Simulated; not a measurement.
# Sr2N4C2O, a composed functional: a self-consistent calculation at fixed positions

Program: an electronic-structure code (development build), plane waves with its own PAW datasets. The cell is a crystal's, with a point defect. It was generated, and needn't be a real material.

## Input

Lengths are in Å, energies in eV and positions fractional. Keys for the starting density, mixing and convergence are left out.

```yaml
crystal:
  lattice:
    - [4.064605, 2.414389, -5.101131]
    - [-2.101078, 3.622449, -0.054151]
    - [2.117149, 1.137924, 5.136709]
  atoms:
    - { symbol: Sr, position: [0.473359, 0.015194, 0.986224] }
    - { symbol: Sr, position: [0.014197, 0.525904, 0.520263] }
    - { symbol: "N", position: [0.414681, 0.491325, 0.668547] }
    - { symbol: "N", position: [0.926224, 0.998826, 0.17373] }
    - { symbol: "N", position: [0.075714, 0.031371, 0.837942] }
    - { symbol: "N", position: [0.574071, 0.486133, 0.352651] }
    - { symbol: C, position: [0.010267, 0.001497, 0.002924] }
    - { symbol: C, position: [0.495829, 0.505797, 0.490791] }
    - { symbol: O, position: [0.808082, 0.945913, 0.756713] }
kpoints:
  mp_grid: { grid: [3, 4, 4], shift: [0.5, 0.0, 0.0] }
magnetization:
  spin_polarized: false
scf:
  occupations: { method: fermi_dirac, width: 0.0796 }
  lower_state_search: "off"
hamiltonian:
  pseudopotentials: { kind: paw }
  xc: { exchange: r2scan, correlation: pbesol }
total_charge: -1
basis:
  ecutwfc: 500
```

## Result

- Free energy: -9736.8433 eV per cell, -1081.8715 eV per atom (its zero depends on the PAW datasets)
- Energy extrapolated to zero smearing: -9736.7957 eV per cell
- Valence electrons: 55
- k-points at the start of the run: 26
- Spin: not polarised

Electrons near each atom are the smooth valence density's integral over a sphere (radii in Å: Sr 1.40, N 1.02, C 1.06, O 0.95). The spheres may overlap, only waves up to 11 Å⁻¹ are summed, and the values aren't ionic charges.

| Atom | Electrons |
|---|---|
| Sr 1 | 8.02 |
| Sr 2 | 8.03 |
| N 3 | 5.21 |
| N 4 | 5.21 |
| N 5 | 5.49 |
| N 6 | 5.62 |
| C 7 | 5.38 |
| C 8 | 5.39 |
| O 9 | 5.67 |

Long-wave Fourier components of the smooth valence density, as its integral over the cell times exp(-iG·r), in electrons:

| h k l | d, Å | Re | Im |
|---|---|---|---|
| 1 0 0 | 6.443 | 2.26 | 2.76 |
| 0 0 1 | 5.253 | -0.38 | 7.12 |
| 1 0 -1 | 5.123 | -1.86 | -2.52 |
| 0 1 0 | 4.187 | 4.96 | 0.83 |
| 1 1 0 | 3.523 | 7.74 | 5.78 |
| 1 -1 0 | 3.498 | 11.6 | 2.32 |
| 1 0 1 | 3.480 | 3.08 | 1.08 |
| 2 0 -1 | 3.369 | 2.80 | 5.62 |
| 0 1 -1 | 3.308 | 23.8 | -5.24 |
| 1 1 -1 | 3.284 | 3.52 | -0.49 |
| 0 1 1 | 3.241 | 21.3 | 2.35 |
| 2 0 0 | 3.221 | 18.9 | 3.86 |
| 1 -1 -1 | 3.201 | 4.22 | -2.66 |
| 1 0 -2 | 2.833 | -1.69 | -2.74 |

This state isn't known to be the ground state.
